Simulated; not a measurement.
# Ca4As4Ag4, r2SCAN: a self-consistent calculation at fixed positions

Program: an electronic-structure code (development build), plane waves with its own PAW datasets. The cell is a known structure type with other elements put in, at an estimated volume, with no exact symmetry. It was generated, and needn't be a real material.

## Input

Lengths are in Å, energies in eV and positions fractional. Keys for the starting density, mixing and convergence are left out.

```yaml
crystal:
  lattice:
    - [7.55548115, -0.25712375, 0.02928233]
    - [-0.15311325, 4.48368068, 0.09454254]
    - [0.03188431, 0.17287516, 8.48269673]
  atoms:
    - { symbol: Ca, position: [0.025282, 0.202075, 0.698907] }
    - { symbol: Ca, position: [0.502194, 0.844995, 0.158132] }
    - { symbol: Ca, position: [0.522255, 0.232708, 0.783613] }
    - { symbol: Ca, position: [0.020566, 0.758792, 0.329851] }
    - { symbol: As, position: [0.252973, 0.314557, 0.394806] }
    - { symbol: As, position: [0.265693, 0.770489, 0.901266] }
    - { symbol: As, position: [0.756076, 0.229675, 0.148293] }
    - { symbol: As, position: [0.749768, 0.769211, 0.592067] }
    - { symbol: Ag, position: [0.118217, 0.211416, 0.09681] }
    - { symbol: Ag, position: [0.384562, 0.769433, 0.543392] }
    - { symbol: Ag, position: [0.680052, 0.286142, 0.393304] }
    - { symbol: Ag, position: [0.811792, 0.759809, 0.931942] }
kpoints:
  mp_grid: { grid: [3, 4, 2], shift: [0.0, 0.0, 0.5] }
magnetization:
  spin_polarized: false
scf:
  occupations: { method: fermi_dirac }
  lower_state_search: "off"
hamiltonian:
  pseudopotentials: { kind: paw }
  xc: r2scan
basis:
  ecutwfc: 500
```

## Result

- Free energy: -57168.0125 eV per cell, -4764.0010 eV per atom (its zero depends on the PAW datasets)
- Energy extrapolated to zero smearing: -57168.0105 eV per cell
- Valence electrons: 176
- k-points at the start of the run: 12
- Spin: not polarised

Electrons near each atom are the smooth valence density's integral over a sphere (radii in Å: Ca 1.40, As 1.40, Ag 1.40). The spheres may overlap, only waves up to 11 Å⁻¹ are summed, and the values aren't ionic charges.

| Atom | Electrons |
|---|---|
| Ca 1 | 8.35 |
| Ca 2 | 8.55 |
| Ca 3 | 8.36 |
| Ca 4 | 8.45 |
| As 5 | 14.12 |
| As 6 | 14.02 |
| As 7 | 14.45 |
| As 8 | 14.06 |
| Ag 9 | 18.01 |
| Ag 10 | 18.04 |
| Ag 11 | 18.27 |
| Ag 12 | 17.96 |

Long-wave Fourier components of the smooth valence density, as the integral over the cell of the density times exp(-iG·r), in electrons:

| h k l | d, Å | Re | Im |
|---|---|---|---|
| 0 0 1 | 8.477 | -3.70 | -11.3 |
| 1 0 0 | 7.542 | -2.26 | 7.48 |
| 1 0 1 | 5.662 | 22.3 | -3.58 |
| 1 0 -1 | 5.607 | 18.7 | 6.28 |
| 0 1 0 | 4.473 | 10.4 | 0.87 |
| 0 0 2 | 4.238 | 21.6 | 2.84 |
| 0 1 1 | 4.026 | -22.8 | 3.96 |
| 1 -1 0 | 3.968 | -0.07 | 10.1 |
| 0 1 -1 | 3.889 | 43.8 | -2.75 |
| 2 0 0 | 3.771 | -37.1 | -3.27 |
| 1 1 0 | 3.737 | 1.67 | -9.63 |
| 1 0 2 | 3.711 | 2.46 | -7.59 |
| 1 0 -2 | 3.680 | -10.4 | -1.76 |
| 1 -1 -1 | 3.639 | 2.99 | -10.2 |

This state isn't known to be the ground state.
